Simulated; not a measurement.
# PbMnO3, PBE with spin-orbit coupling: a self-consistent calculation at fixed positions

Program: an electronic-structure code (development build), plane waves with its own PAW datasets. The cell is a known structure type with other elements put in, at an estimated volume. It was generated, and needn't be a real material.

## Input

Lengths are in Å, energies in eV and positions fractional. Keys for the starting density, mixing and convergence are left out.

```yaml
crystal:
  lattice:
    - [3.93551671, 0.0, 0.0]
    - [0.0, 3.93551671, 0.0]
    - [0.0, 0.0, 4.11758403]
  atoms:
    - { symbol: Pb, position: [0.0, 0.0, 0.0] }
    - { symbol: Mn, position: [0.5, 0.5, 0.5325], spin: 4.5, spin_axis: [0.0, 0.0, 1.0] }
    - { symbol: O, position: [0.5, 0.5, 0.096] }
    - { symbol: O, position: [0.5, 0.0, 0.596] }
    - { symbol: O, position: [0.0, 0.5, 0.596] }
kpoints:
  mp_grid: { grid: [5, 5, 5], shift: [0.0, 0.0, 0.0] }
magnetization:
  noncollinear: true
  spin_orbit: true
scf:
  occupations: { method: fermi_dirac, width: 0.0105 }
hamiltonian:
  pseudopotentials: { kind: paw_fr }
  xc: pbe
basis:
  ecutwfc: 420
```

## Result

- Free energy: -17545.4773 eV per cell, -3509.0955 eV per atom (its zero depends on the PAW datasets)
- Energy extrapolated to zero smearing: -17545.4771 eV per cell
- Valence electrons: 47
- k-points at the start of the run: 20
- Spin: spinor wavefunctions
- Total spin moment of the cell: about (0.0, 0.0, 3.0) μB

Electrons near each atom are the smooth valence density's integral over a sphere (radii in Å: Pb 1.40, Mn 1.40, O 0.95). The spheres may overlap, only waves up to 11 Å⁻¹ are summed, and the values aren't ionic charges. The spin moments are the program's own, under a smooth weight round each atom that overlaps its neighbours', so an atom can show some of a neighbour's spin and they needn't add up to the total.

| Atom | Electrons | Spin moment (x, y, z), μB |
|---|---|---|
| Pb 1 | 11.80 | 0.00, 0.00, 0.01 |
| Mn 2 | 15.15 | 0.00, 0.00, 2.61 |
| O 3 | 5.60 | 0.00, 0.00, 0.32 |
| O 4 | 5.61 | 0.00, 0.00, 0.23 |
| O 5 | 5.61 | 0.00, 0.00, 0.23 |

Long-wave Fourier components of the smooth valence density, as the integral over the cell of the density times exp(-iG·r), in electrons:

| h k l | d, Å | Re | Im |
|---|---|---|---|
| 0 0 1 | 4.118 | -6.28 | 5.28 |
| 0 1 0 | 3.936 | -7.38 | 0.00 |
| 1 0 0 | 3.936 | -7.38 | 0.00 |
| 0 1 1 | 2.845 | 13.2 | 0.46 |
| 0 1 -1 | 2.845 | 13.2 | -0.46 |
| 1 0 1 | 2.845 | 13.2 | 0.46 |
| 1 0 -1 | 2.845 | 13.2 | -0.46 |
| 1 1 0 | 2.783 | 12.3 | 0.00 |
| 1 -1 0 | 2.783 | 12.3 | 0.00 |
| 1 1 1 | 2.306 | 5.90 | -4.43 |
| 1 1 -1 | 2.306 | 5.90 | 4.43 |
| 1 -1 1 | 2.306 | 5.90 | -4.43 |
| 1 -1 -1 | 2.306 | 5.90 | 4.43 |
| 0 0 2 | 2.059 | 14.9 | -11.8 |

This state isn't known to be the ground state.
